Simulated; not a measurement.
# BPd3, PBE: a self-consistent calculation at fixed positions

Program: an electronic-structure code (development build), plane waves with its own PAW datasets. The cell is a crystal's, with a point defect. It was generated, and needn't be a real material.

## Input

Lengths are in Å, energies in eV and positions fractional. Keys for the starting density, mixing and convergence are left out.

```yaml
crystal:
  lattice:
    - [4.183983, -0.002854, 0.00255]
    - [-0.002854, 4.267001, -0.04003]
    - [0.00255, -0.04003, 4.232471]
  atoms:
    - { symbol: B, position: [0.479297, 0.508434, 0.493848] }
    - { symbol: Pd, position: [0.99423, 0.463946, 0.4562] }
    - { symbol: Pd, position: [0.543422, 0.001118, 0.49107] }
    - { symbol: Pd, position: [0.480725, 0.434941, 0.972049] }
kpoints:
  mp_grid: { grid: [4, 4, 4], shift: [0.0, 0.0, 0.0] }
magnetization:
  spin_polarized: false
scf:
  occupations: { method: fermi_dirac }
  lower_state_search: "off"
hamiltonian:
  pseudopotentials: { kind: paw }
  xc: pbe
basis:
  ecutwfc: 420
```

## Result

- Free energy: -21073.6929 eV per cell, -5268.4232 eV per atom (its zero depends on the PAW datasets)
- Energy extrapolated to zero smearing: -21073.6472 eV per cell
- Valence electrons: 57
- k-points at the start of the run: 36
- Spin: not polarised

Electrons near each atom are the smooth valence density's integral over a sphere (radii in Å: B 1.15, Pd 1.40). The spheres may overlap, only waves up to 11 Å⁻¹ are summed, and the values aren't ionic charges.

| Atom | Electrons |
|---|---|
| B 1 | 3.17 |
| Pd 2 | 17.30 |
| Pd 3 | 17.26 |
| Pd 4 | 17.26 |

Long-wave Fourier components of the smooth valence density, as its integral over the cell times exp(-iG·r), in electrons:

| h k l | d, Å | Re | Im |
|---|---|---|---|
| 0 1 0 | 4.266 | -14.7 | -8.88 |
| 0 0 1 | 4.232 | -15.8 | -2.23 |
| 1 0 0 | 4.184 | -15.4 | 2.35 |
| 0 1 -1 | 3.033 | -10.0 | -2.61 |
| 1 -1 0 | 2.989 | -10.1 | 2.17 |
| 1 1 0 | 2.985 | -11.0 | 6.13 |
| 1 0 1 | 2.977 | -9.43 | -9.14 |
| 0 1 1 | 2.977 | -9.69 | -1.40 |
| 1 0 -1 | 2.974 | -10.5 | -0.21 |
| 1 -1 1 | 2.458 | 27.8 | -2.45 |
| 1 1 -1 | 2.454 | 26.9 | -0.02 |
| 1 -1 -1 | 2.426 | 25.2 | -11.7 |
| 1 1 1 | 2.425 | 23.8 | 8.82 |
| 0 2 0 | 2.133 | 21.6 | 9.26 |

This state isn't known to be the ground state.
